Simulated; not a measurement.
# CuF, a composed functional: a self-consistent calculation at fixed positions

Program: an electronic-structure code (development build), plane waves with its own PAW datasets. The cell is a known structure type with other elements put in, at an estimated volume. It was generated, and needn't be a real material.

## Input

Lengths are in Å, energies in eV and positions fractional. Keys for the starting density, mixing and convergence are left out.

```yaml
crystal:
  lattice:
    - [0.0, 2.30623, 2.30623]
    - [2.30623, 0.0, 2.30623]
    - [2.30623, 2.30623, 0.0]
  atoms:
    - { symbol: Cu, position: [0.0, 0.0, 0.0] }
    - { symbol: F, position: [0.5, 0.5, 0.5] }
kpoints:
  mp_grid: { grid: [4, 4, 4], shift: [0, 0, 0] }
magnetization:
  spin_polarized: false
scf:
  occupations: { method: fermi_dirac }
hamiltonian:
  pseudopotentials: { kind: paw }
  xc:
    exchange: pbe
    correlation: pbe
    exx: { coeff: 0.239, omega: 0.17 }
basis:
  ecutwfc: 420
```

## Result

The hybrid ran on the mesh above. Its free energy and density were then corrected to a 7×7×7 mesh, by adding the change that a PBE run showed between the two meshes.

- Free energy: -7431.5057 eV per cell, -3715.7528 eV per atom (its zero depends on the PAW datasets)
- Valence electrons: 26
- k-points at the start of the run: 8
- Spin: not polarised

Electrons near each atom are the smooth valence density's integral over a sphere (radii in Å: Cu 1.40, F 0.96). The spheres may overlap, only waves up to 11 Å⁻¹ are summed, and the values aren't ionic charges.

| Atom | Electrons |
|---|---|
| Cu 1 | 18.06 |
| F 2 | 6.68 |

Long-wave Fourier components of the smooth valence density, as the integral over the cell of the density times exp(-iG·r), in electrons:

| h k l | d, Å | Re | Im |
|---|---|---|---|
| 0 0 1 | 2.663 | 8.76 | 0.00 |
| 0 1 0 | 2.663 | 8.76 | 0.00 |
| 1 0 0 | 2.663 | 8.76 | 0.00 |
| 1 1 1 | 2.663 | 8.76 | 0.00 |
| 0 1 1 | 2.306 | 17.4 | 0.00 |
| 1 0 1 | 2.306 | 17.4 | 0.00 |
| 1 1 0 | 2.306 | 17.4 | 0.00 |
| 1 2 1 | 1.631 | 12.7 | 0.00 |
| 2 1 1 | 1.631 | 12.7 | 0.00 |
| 0 1 -1 | 1.631 | 12.7 | 0.00 |
| 1 0 -1 | 1.631 | 12.7 | 0.00 |
| 1 1 2 | 1.631 | 12.7 | 0.00 |
| 1 -1 0 | 1.631 | 12.7 | 0.00 |
| 0 1 2 | 1.391 | 5.72 | 0.00 |

This state isn't known to be the ground state.
